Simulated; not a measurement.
# In2Ce4Ge4, a composed functional: a self-consistent calculation at fixed positions

Program: an electronic-structure code (development build), plane waves with its own PAW datasets. The cell is strained, with displaced atoms. It was generated, and needn't be a real material.

## Input

Lengths are in Å, energies in eV and positions fractional. Keys for the starting density, mixing and convergence are left out.

```yaml
crystal:
  lattice:
    - [7.899991, 0.133922, -0.077865]
    - [0.133922, 7.693329, -0.131539]
    - [-0.045105, -0.076196, 4.49197]
  atoms:
    - { symbol: In, position: [0.017604, 0.980674, 0.082556] }
    - { symbol: In, position: [0.530009, 0.509044, 0.977809] }
    - { symbol: Ce, position: [0.19008, 0.736726, 0.508725] }
    - { symbol: Ce, position: [0.355925, 0.14946, 0.520073] }
    - { symbol: Ce, position: [0.855145, 0.3207, 0.535884] }
    - { symbol: Ce, position: [0.693584, 0.827779, 0.537806] }
    - { symbol: Ge, position: [0.371597, 0.891632, 0.034069] }
    - { symbol: Ge, position: [0.116663, 0.393819, 0.978351] }
    - { symbol: Ge, position: [0.638284, 0.118503, 0.982386] }
    - { symbol: Ge, position: [0.858358, 0.648121, 0.031358] }
kpoints:
  mp_grid: { grid: [3, 3, 4], shift: [0.0, 0.0, 0.0] }
magnetization:
  spin_polarized: false
scf:
  occupations: { method: gaussian, width: 0.0356 }
  lower_state_search: "off"
hamiltonian:
  pseudopotentials: { kind: paw }
  xc: { exchange: { b88: 0.56, rpbe: 0.44 }, correlation: lda }
basis:
  ecutwfc: 420
```

## Result

- Free energy: -55335.5453 eV per cell, -5533.5545 eV per atom (its zero depends on the PAW datasets)
- Energy extrapolated to zero smearing: -55335.5366 eV per cell
- Valence electrons: 130
- k-points at the start of the run: 19
- Spin: not polarised

Electrons near each atom are the smooth valence density's integral over a sphere (radii in Å: In 1.40, Ce 1.40, Ge 1.40). The spheres may overlap, only waves up to 11 Å⁻¹ are summed, and the values aren't ionic charges.

| Atom | Electrons |
|---|---|
| In 1 | 11.53 |
| In 2 | 11.44 |
| Ce 3 | 9.36 |
| Ce 4 | 9.37 |
| Ce 5 | 9.30 |
| Ce 6 | 9.36 |
| Ge 7 | 13.10 |
| Ge 8 | 12.86 |
| Ge 9 | 12.96 |
| Ge 10 | 13.00 |

Long-wave Fourier components of the smooth valence density, as its integral over the cell times exp(-iG·r), in electrons:

| h k l | d, Å | Re | Im |
|---|---|---|---|
| 1 0 0 | 7.895 | 0.79 | 2.99 |
| 0 1 0 | 7.687 | 7.23 | 5.62 |
| 1 1 0 | 5.603 | -9.57 | -3.69 |
| 1 -1 0 | 5.417 | -11.0 | -6.22 |
| 0 0 1 | 4.489 | 34.9 | -0.59 |
| 2 0 0 | 3.948 | 1.11 | -1.46 |
| 1 0 -1 | 3.935 | 1.67 | 7.95 |
| 0 1 -1 | 3.935 | -9.17 | 7.71 |
| 1 0 1 | 3.871 | -3.04 | -2.53 |
| 0 2 0 | 3.843 | 4.63 | 4.33 |
| 0 1 1 | 3.821 | 2.44 | -4.44 |
| 1 1 -1 | 3.570 | 0.51 | 4.45 |
| 2 1 0 | 3.561 | -14.1 | -2.61 |
| 1 2 0 | 3.503 | 13.2 | 4.56 |

This state isn't known to be the ground state.
